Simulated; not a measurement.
# GdMn11, a composed functional: a self-consistent calculation at fixed positions

Program: an electronic-structure code (development build), plane waves with its own PAW datasets. The cell is a crystal's, with a point defect. It was generated, and needn't be a real material.

## Input

Lengths are in Å, energies in eV and positions fractional. Keys for the starting density, mixing and convergence are left out.

```yaml
crystal:
  lattice:
    - [0.001833, -0.055656, 4.718076]
    - [4.334065, -4.219092, 2.410876]
    - [4.358631, 4.245491, -2.407571]
  atoms:
    - { symbol: Gd, position: [0.001953, 0.011668, 0.004372] }
    - { symbol: Mn, position: [0.997931, 0.371565, 0.348175] }
    - { symbol: Mn, position: [0.006573, 0.647112, 0.646107] }
    - { symbol: Mn, position: [0.643426, 0.361839, 0.648202] }
    - { symbol: Mn, position: [0.501781, 0.765724, 0.778449] }
    - { symbol: Mn, position: [0.265871, 0.217558, 0.767896] }
    - { symbol: Mn, position: [0.4833, 0.236375, 0.215061] }
    - { symbol: Mn, position: [0.748535, 0.763998, 0.231988] }
    - { symbol: Mn, position: [0.475034, 0.012429, 0.49394] }
    - { symbol: Mn, position: [0.48724, 0.509625, 0.984941] }
    - { symbol: Mn, position: [0.000445, 0.99983, 0.515751] }
    - { symbol: Mn, position: [0.005733, 0.499612, 0.011874] }
kpoints:
  mp_grid: { grid: [5, 3, 3], shift: [0.0, 0.5, 0.5] }
magnetization:
  spin_polarized: false
scf:
  occupations: { method: fermi_dirac }
  lower_state_search: "off"
hamiltonian:
  pseudopotentials: { kind: paw }
  xc: { exchange: { rpw86: 0.48, rpbe: 0.52 }, correlation: pbesol }
basis:
  ecutwfc: 420
```

## Result

- Free energy: -52459.4040 eV per cell, -4371.6170 eV per atom (its zero depends on the PAW datasets)
- Energy extrapolated to zero smearing: -52458.7888 eV per cell
- Valence electrons: 183
- k-points at the start of the run: 23
- Spin: not polarised

Electrons near each atom are the smooth valence density's integral over a sphere (radii in Å: Gd 1.40, Mn 1.40). The spheres may overlap, only waves up to 11 Å⁻¹ are summed, and the values aren't ionic charges.

| Atom | Electrons |
|---|---|
| Gd 1 | 15.93 |
| Mn 2 | 14.71 |
| Mn 3 | 14.69 |
| Mn 4 | 14.53 |
| Mn 5 | 14.87 |
| Mn 6 | 14.83 |
| Mn 7 | 14.78 |
| Mn 8 | 14.65 |
| Mn 9 | 14.91 |
| Mn 10 | 15.06 |
| Mn 11 | 14.99 |
| Mn 12 | 15.11 |

Long-wave Fourier components of the smooth valence density, as its integral over the cell times exp(-iG·r), in electrons:

| h k l | d, Å | Re | Im |
|---|---|---|---|
| 0 0 1 | 6.062 | -0.39 | 11.4 |
| 0 1 0 | 6.024 | -4.56 | -10.5 |
| 0 1 1 | 4.346 | -28.4 | 1.40 |
| 0 1 -1 | 4.204 | -13.2 | 8.50 |
| 1 1 -1 | 4.156 | 0.52 | -15.2 |
| 1 1 0 | 4.147 | -17.8 | -1.23 |
| 1 0 -1 | 4.144 | -17.4 | 3.00 |
| 1 0 0 | 4.073 | 4.42 | 4.55 |
| 0 0 2 | 3.031 | 2.96 | -12.4 |
| 0 2 0 | 3.012 | 6.52 | 4.15 |
| 1 0 -2 | 3.007 | 14.8 | -3.96 |
| 1 2 0 | 3.000 | 14.8 | -8.36 |
| 1 1 -2 | 2.987 | 10.6 | 10.1 |
| 1 2 -1 | 2.979 | 13.0 | 12.6 |

This state isn't known to be the ground state.
